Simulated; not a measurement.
# F2O2KBi, a composed functional: a self-consistent calculation at fixed positions

Program: an electronic-structure code (development build), plane waves with its own PAW datasets. The cell is a known structure type with other elements put in, at an estimated volume, with no exact symmetry. It was generated, and needn't be a real material.

## Input

Lengths are in Å, energies in eV and positions fractional. Keys for the starting density, mixing and convergence are left out.

```yaml
crystal:
  lattice:
    - [1.4088529, -4.18206269, 0.0568888]
    - [-0.02460735, 2.35792935, -3.82509607]
    - [5.82640924, 4.16781644, -0.01919689]
  atoms:
    - { symbol: F, position: [0.336679, 0.692782, 0.075861] }
    - { symbol: F, position: [0.628974, 0.403937, 0.938284] }
    - { symbol: O, position: [0.085658, 0.89293, 0.308025] }
    - { symbol: O, position: [0.919662, 0.111035, 0.688236] }
    - { symbol: K, position: [0.503956, 0.458328, 0.512278] }
    - { symbol: Bi, position: [0.044543, 0.036968, 0.984905] }
kpoints:
  mp_grid: { grid: [5, 5, 3], shift: [0.5, 0.5, 0.5] }
magnetization:
  spin_polarized: false
scf:
  occupations: { method: fermi_dirac, width: 0.0558 }
  lower_state_search: "off"
hamiltonian:
  pseudopotentials: { kind: paw }
  xc: { exchange: { slater: 0.54, rpbe: 0.46 }, correlation: vwn5 }
basis:
  ecutwfc: 420
```

## Result

- Free energy: -16549.0886 eV per cell, -2758.1814 eV per atom (its zero depends on the PAW datasets)
- Energy extrapolated to zero smearing: -16549.0844 eV per cell
- Valence electrons: 50
- k-points at the start of the run: 38
- Spin: not polarised

Electrons near each atom are the smooth valence density's integral over a sphere (radii in Å: F 0.96, O 0.95, K 1.40, Bi 1.40). The spheres may overlap, only waves up to 11 Å⁻¹ are summed, and the values aren't ionic charges.

| Atom | Electrons |
|---|---|
| F 1 | 6.64 |
| F 2 | 6.66 |
| O 3 | 5.38 |
| O 4 | 5.51 |
| K 5 | 7.83 |
| Bi 6 | 12.62 |

Long-wave Fourier components of the smooth valence density, as its integral over the cell times exp(-iG·r), in electrons:

| h k l | d, Å | Re | Im |
|---|---|---|---|
| 0 0 1 | 6.730 | 12.8 | 1.14 |
| 0 1 0 | 3.797 | 4.04 | -1.64 |
| 1 -1 -1 | 3.786 | 3.96 | -3.63 |
| 1 0 0 | 3.743 | 4.39 | -3.35 |
| 1 -1 0 | 3.635 | 15.6 | -3.26 |
| 0 1 1 | 3.609 | 15.3 | 0.79 |
| 1 0 -1 | 3.532 | 13.0 | -3.42 |
| 0 0 2 | 3.365 | 14.2 | -0.10 |
| 0 1 -1 | 3.070 | -5.05 | 1.93 |
| 1 0 1 | 3.061 | -3.90 | -2.56 |
| 1 -1 -2 | 3.042 | -4.06 | -7.11 |
| 1 -1 1 | 2.820 | -4.02 | 2.70 |
| 0 1 2 | 2.792 | -4.03 | -1.71 |
| 1 0 -2 | 2.741 | -4.34 | -3.02 |

This state isn't known to be the ground state.
